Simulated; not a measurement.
# Sb6Y, PBE: a self-consistent calculation at fixed positions

Program: an electronic-structure code (development build), plane waves with its own PAW datasets. The system is an isolated atom, molecule or cluster in a periodic box.

## Input

Lengths are in Å, energies in eV and positions fractional. Keys for the starting density, mixing and convergence are left out.

```yaml
crystal:
  lattice:
    - [15.499106, 0.0, 0.0]
    - [0.0, 15.499106, 0.0]
    - [0.0, 0.0, 15.499106]
  atoms:
    - { symbol: Sb, position: [0.528861072, 0.458123151, 0.316647308] }
    - { symbol: Sb, position: [0.458123151, 0.316647308, 0.528861072] }
    - { symbol: Sb, position: [0.316647308, 0.528861072, 0.458123151] }
    - { symbol: "Y", position: [0.5, 0.5, 0.5] }
    - { symbol: Sb, position: [0.670336915, 0.458123151, 0.599598993] }
    - { symbol: Sb, position: [0.599598993, 0.670336915, 0.458123151] }
    - { symbol: Sb, position: [0.458123151, 0.599598993, 0.670336915] }
  symmetry: { detect: false, time_reversal: true }
kpoints:
  mp_grid: { grid: [1, 1, 1], shift: [0.0, 0.0, 0.0] }
magnetization:
  spin_polarized: false
scf:
  occupations: { method: fermi_dirac }
  lower_state_search: "off"
hamiltonian:
  pseudopotentials: { kind: paw }
  xc: pbe
basis:
  ecutwfc: 420
```

## Result

- Free energy: -42745.8412 eV per cell, -6106.5487 eV per atom (its zero depends on the PAW datasets)
- Energy extrapolated to zero smearing: -42745.6164 eV per cell
- Valence electrons: 101
- k-points at the start of the run: 1
- Spin: not polarised

Electrons near each atom are the smooth valence density's integral over a sphere (radii in Å: Sb 1.40, Y 1.40). The spheres may overlap, only waves up to 11 Å⁻¹ are summed, and the values aren't ionic charges.

| Atom | Electrons |
|---|---|
| Sb 1 | 12.86 |
| Sb 2 | 12.86 |
| Sb 3 | 12.86 |
| Y 4 | 8.97 |
| Sb 5 | 12.82 |
| Sb 6 | 12.82 |
| Sb 7 | 12.82 |

Long-wave Fourier components of the smooth valence density, as its integral over the cell times exp(-iG·r), in electrons:

| h k l | d, Å | Re | Im |
|---|---|---|---|
| 0 0 1 | 15.499 | -78.0 | 3.05 |
| 0 1 0 | 15.499 | -78.0 | 3.05 |
| 1 0 0 | 15.499 | -78.0 | 3.05 |
| 0 1 1 | 10.960 | 56.1 | -2.47 |
| 0 1 -1 | 10.960 | 60.7 | -0.02 |
| 1 0 1 | 10.960 | 56.1 | -2.47 |
| 1 0 -1 | 10.960 | 60.7 | 0.02 |
| 1 1 0 | 10.960 | 56.1 | -2.47 |
| 1 -1 0 | 10.960 | 60.7 | -0.02 |
| 1 1 1 | 8.948 | -29.4 | 1.89 |
| 1 1 -1 | 8.948 | -45.8 | -4.36 |
| 1 -1 1 | 8.948 | -45.8 | -4.36 |
| 1 -1 -1 | 8.948 | -45.8 | 4.36 |
| 0 0 2 | 7.750 | 33.7 | -5.38 |

This state isn't known to be the ground state.
